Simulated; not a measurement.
# Dy2Mn2V2O8, a composed functional: a self-consistent calculation at fixed positions

Program: an electronic-structure code (development build), plane waves with its own PAW datasets. The cell is a known structure type with other elements put in, at an estimated volume. It was generated, and needn't be a real material.

## Input

Lengths are in Å, energies in eV and positions fractional. Keys for the starting density, mixing and convergence are left out.

```yaml
crystal:
  lattice:
    - [3.110158, 4.716929, 0.0]
    - [3.110158, -4.716929, 0.0]
    - [0.0, 0.0, -6.866629]
  atoms:
    - { symbol: Dy, position: [0.6637, 0.3363, 0.75] }
    - { symbol: Dy, position: [0.3363, 0.6637, 0.25] }
    - { symbol: Mn, position: [0.0, 0.0, 0.0] }
    - { symbol: Mn, position: [0.0, 0.0, 0.5] }
    - { symbol: V, position: [0.35663, 0.64337, 0.75] }
    - { symbol: V, position: [0.64337, 0.35663, 0.25] }
    - { symbol: O, position: [0.72025, 0.76075, 0.75] }
    - { symbol: O, position: [0.27975, 0.23925, 0.25] }
    - { symbol: O, position: [0.76075, 0.72025, 0.25] }
    - { symbol: O, position: [0.23925, 0.27975, 0.75] }
    - { symbol: O, position: [0.246, 0.754, 0.96772] }
    - { symbol: O, position: [0.754, 0.246, 0.46772] }
    - { symbol: O, position: [0.754, 0.246, 0.03228] }
    - { symbol: O, position: [0.246, 0.754, 0.53228] }
kpoints:
  mp_grid: { grid: [4, 4, 3], shift: [0.0, 0.0, 0.0] }
magnetization:
  spin_polarized: false
scf:
  occupations: { method: fermi_dirac }
  lower_state_search: standard
hamiltonian:
  pseudopotentials: { kind: paw }
  xc: { exchange: r2scan, correlation: pbe }
basis:
  ecutwfc: 500
```

## Result

- Free energy: -39419.0462 eV per cell, -2815.6462 eV per atom (its zero depends on the PAW datasets)
- Energy extrapolated to zero smearing: -39418.6262 eV per cell
- Valence electrons: 144
- k-points at the start of the run: 26 (the crystal's symmetry wasn't imposed)
- Spin: not polarised

Electrons near each atom are the smooth valence density's integral over a sphere (radii in Å: Dy 1.40, Mn 1.40, V 1.40, O 0.95). The spheres may overlap, only waves up to 11 Å⁻¹ are summed, and the values aren't ionic charges.

| Atom | Electrons |
|---|---|
| Dy 1 | 18.08 |
| Dy 2 | 18.08 |
| Mn 3 | 13.86 |
| Mn 4 | 13.86 |
| V 5 | 13.32 |
| V 6 | 13.32 |
| O 7 | 5.68 |
| O 8 | 5.68 |
| O 9 | 5.68 |
| O 10 | 5.68 |
| O 11 | 5.75 |
| O 12 | 5.75 |
| O 13 | 5.75 |
| O 14 | 5.75 |

Long-wave Fourier components of the smooth valence density, as its integral over the cell times exp(-iG·r), in electrons:

| h k l | d, Å | Re | Im |
|---|---|---|---|
| 0 1 0 | 5.193 | -5.21 | 0.01 |
| 1 0 0 | 5.193 | -5.21 | 0.01 |
| 1 -1 0 | 4.717 | 4.91 | 0.00 |
| 0 1 1 | 4.142 | 6.15 | 0.00 |
| 0 1 -1 | 4.142 | -6.15 | 0.00 |
| 1 0 1 | 4.142 | -6.15 | 0.00 |
| 1 0 -1 | 4.142 | 6.15 | 0.00 |
| 1 -1 1 | 3.888 | 2.50 | 0.00 |
| 1 -1 -1 | 3.888 | -2.50 | 0.00 |
| 0 0 2 | 3.433 | -24.6 | 0.00 |
| 1 1 0 | 3.110 | 64.2 | -0.02 |
| 0 1 2 | 2.864 | 44.4 | 0.00 |
| 0 1 -2 | 2.864 | 44.4 | 0.00 |
| 1 0 2 | 2.864 | 44.4 | 0.00 |

This state isn't known to be the ground state.
